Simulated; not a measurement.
# Al2Si4Sc4, a composed functional: a self-consistent calculation at fixed positions

Program: an electronic-structure code (development build), plane waves with its own PAW datasets. The cell is a known structure type with other elements put in, then strained and with its atoms displaced. It was generated, and needn't be a real material.

## Input

Lengths are in Å, energies in eV and positions fractional. Keys for the starting density, mixing and convergence are left out.

```yaml
crystal:
  lattice:
    - [6.735557, 0.073179, -0.002036]
    - [0.073179, 6.718397, -0.160667]
    - [-0.001272, -0.100366, 4.210597]
  atoms:
    - { symbol: Al, position: [0.982756, 0.03299, 0.002966] }
    - { symbol: Al, position: [0.478406, 0.526201, 0.986776] }
    - { symbol: Si, position: [0.369474, 0.870659, 0.955105] }
    - { symbol: Si, position: [0.119726, 0.356444, 0.981083] }
    - { symbol: Si, position: [0.654257, 0.113609, 0.028213] }
    - { symbol: Si, position: [0.871804, 0.632017, 0.9937] }
    - { symbol: Sc, position: [0.204714, 0.662684, 0.505634] }
    - { symbol: Sc, position: [0.328504, 0.21565, 0.561784] }
    - { symbol: Sc, position: [0.862631, 0.354194, 0.521745] }
    - { symbol: Sc, position: [0.653132, 0.843377, 0.416897] }
kpoints:
  mp_grid: { grid: [3, 3, 4], shift: [0.0, 0.5, 0.0] }
magnetization:
  spin_polarized: false
scf:
  occupations: { method: cold, width: 0.0485 }
  lower_state_search: "off"
hamiltonian:
  pseudopotentials: { kind: paw }
  xc: { exchange: { slater: 0.32, rpbe: 0.68 }, correlation: lyp }
basis:
  ecutwfc: 420
```

## Result

- Free energy: -12031.7117 eV per cell, -1203.1712 eV per atom (its zero depends on the PAW datasets)
- Energy extrapolated to zero smearing: -12031.7122 eV per cell
- Valence electrons: 66
- k-points at the start of the run: 19
- Spin: not polarised

Electrons near each atom are the smooth valence density's integral over a sphere (radii in Å: Al 1.40, Si 1.40, Sc 1.40). The spheres may overlap, only waves up to 11 Å⁻¹ are summed, and the values aren't ionic charges.

| Atom | Electrons |
|---|---|
| Al 1 | 2.24 |
| Al 2 | 2.16 |
| Si 3 | 3.49 |
| Si 4 | 3.69 |
| Si 5 | 3.50 |
| Si 6 | 3.40 |
| Sc 7 | 9.60 |
| Sc 8 | 9.64 |
| Sc 9 | 9.62 |
| Sc 10 | 9.66 |

Long-wave Fourier components of the smooth valence density, as its integral over the cell times exp(-iG·r), in electrons:

| h k l | d, Å | Re | Im |
|---|---|---|---|
| 1 0 0 | 6.734 | -0.55 | -2.16 |
| 0 1 0 | 6.712 | -3.06 | -0.83 |
| 1 1 0 | 4.806 | -10.6 | -0.43 |
| 1 -1 0 | 4.703 | -8.57 | 6.73 |
| 0 0 1 | 4.207 | -19.2 | 1.11 |
| 0 1 -1 | 3.644 | -2.47 | 3.28 |
| 1 0 1 | 3.568 | 6.12 | 4.00 |
| 1 0 -1 | 3.568 | -5.28 | 1.08 |
| 0 1 1 | 3.490 | 9.24 | -1.59 |
| 2 0 0 | 3.367 | -12.2 | 2.98 |
| 0 2 0 | 3.356 | -12.8 | 3.41 |
| 1 1 -1 | 3.220 | 4.22 | -1.38 |
| 1 -1 1 | 3.189 | 9.77 | -3.26 |
| 1 1 1 | 3.114 | 5.28 | 0.88 |

This state isn't known to be the ground state.
